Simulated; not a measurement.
# CrF3Cs, r2SCAN: a self-consistent calculation at fixed positions

Program: an electronic-structure code (development build), plane waves with its own PAW datasets. The cell is a known structure type with other elements put in, at an estimated volume. It was generated, and needn't be a real material.

## Input

Lengths are in Å, energies in eV and positions fractional. Keys for the starting density, mixing and convergence are left out.

```yaml
crystal:
  lattice:
    - [4.18075023, 0.0, 0.0]
    - [0.0, 4.18075023, 0.0]
    - [0.0, 0.0, 4.18075023]
  atoms:
    - { symbol: Cr, position: [0.0, 0.0, 0.0], spin: 4.0 }
    - { symbol: F, position: [0.5, 0.0, 0.0] }
    - { symbol: F, position: [0.0, 0.5, 0.0] }
    - { symbol: F, position: [0.0, 0.0, 0.5] }
    - { symbol: Cs, position: [0.5, 0.5, 0.5] }
kpoints:
  mp_grid: { grid: [4, 4, 4], shift: [0.5, 0.5, 0.5] }
magnetization:
  spin_polarized: true
scf:
  occupations: { method: gaussian, width: 0.079 }
hamiltonian:
  pseudopotentials: { kind: paw }
  xc: r2scan
basis:
  ecutwfc: 500
```

## Result

- Free energy: -11503.2463 eV per cell, -2300.6493 eV per atom (its zero depends on the PAW datasets)
- Energy extrapolated to zero smearing: -11503.2463 eV per cell
- Valence electrons: 44
- k-points at the start of the run: 4
- Spin: collinear
- Total spin moment of the cell: about 4.0 μB

Electrons near each atom are the smooth valence density's integral over a sphere (radii in Å: Cr 1.40, F 0.96, Cs 1.40). The spheres may overlap, only waves up to 11 Å⁻¹ are summed, and the values aren't ionic charges. The spin moments are the program's own, from other spheres that don't overlap.

| Atom | Electrons | Spin moment, μB |
|---|---|---|
| Cr 1 | 13.28 | 3.27 |
| F 2 | 6.76 | 0.02 |
| F 3 | 6.76 | 0.02 |
| F 4 | 6.76 | 0.02 |
| Cs 5 | 6.75 | 0.00 |

Long-wave Fourier components of the smooth valence density, as the integral over the cell of the density times exp(-iG·r), in electrons:

| h k l | d, Å | Re | Im |
|---|---|---|---|
| 0 0 1 | 4.181 | 12.3 | 0.00 |
| 0 1 0 | 4.181 | 12.3 | 0.00 |
| 1 0 0 | 4.181 | 12.3 | 0.00 |
| 0 1 1 | 2.956 | 6.71 | 0.00 |
| 0 1 -1 | 2.956 | 6.71 | 0.00 |
| 1 0 1 | 2.956 | 6.71 | 0.00 |
| 1 0 -1 | 2.956 | 6.71 | 0.00 |
| 1 1 0 | 2.956 | 6.71 | 0.00 |
| 1 -1 0 | 2.956 | 6.71 | 0.00 |
| 1 1 1 | 2.414 | -7.95 | 0.00 |
| 1 1 -1 | 2.414 | -7.95 | 0.00 |
| 1 -1 1 | 2.414 | -7.95 | 0.00 |
| 1 -1 -1 | 2.414 | -7.95 | 0.00 |
| 0 0 2 | 2.090 | 20.5 | 0.00 |

This state isn't known to be the ground state.
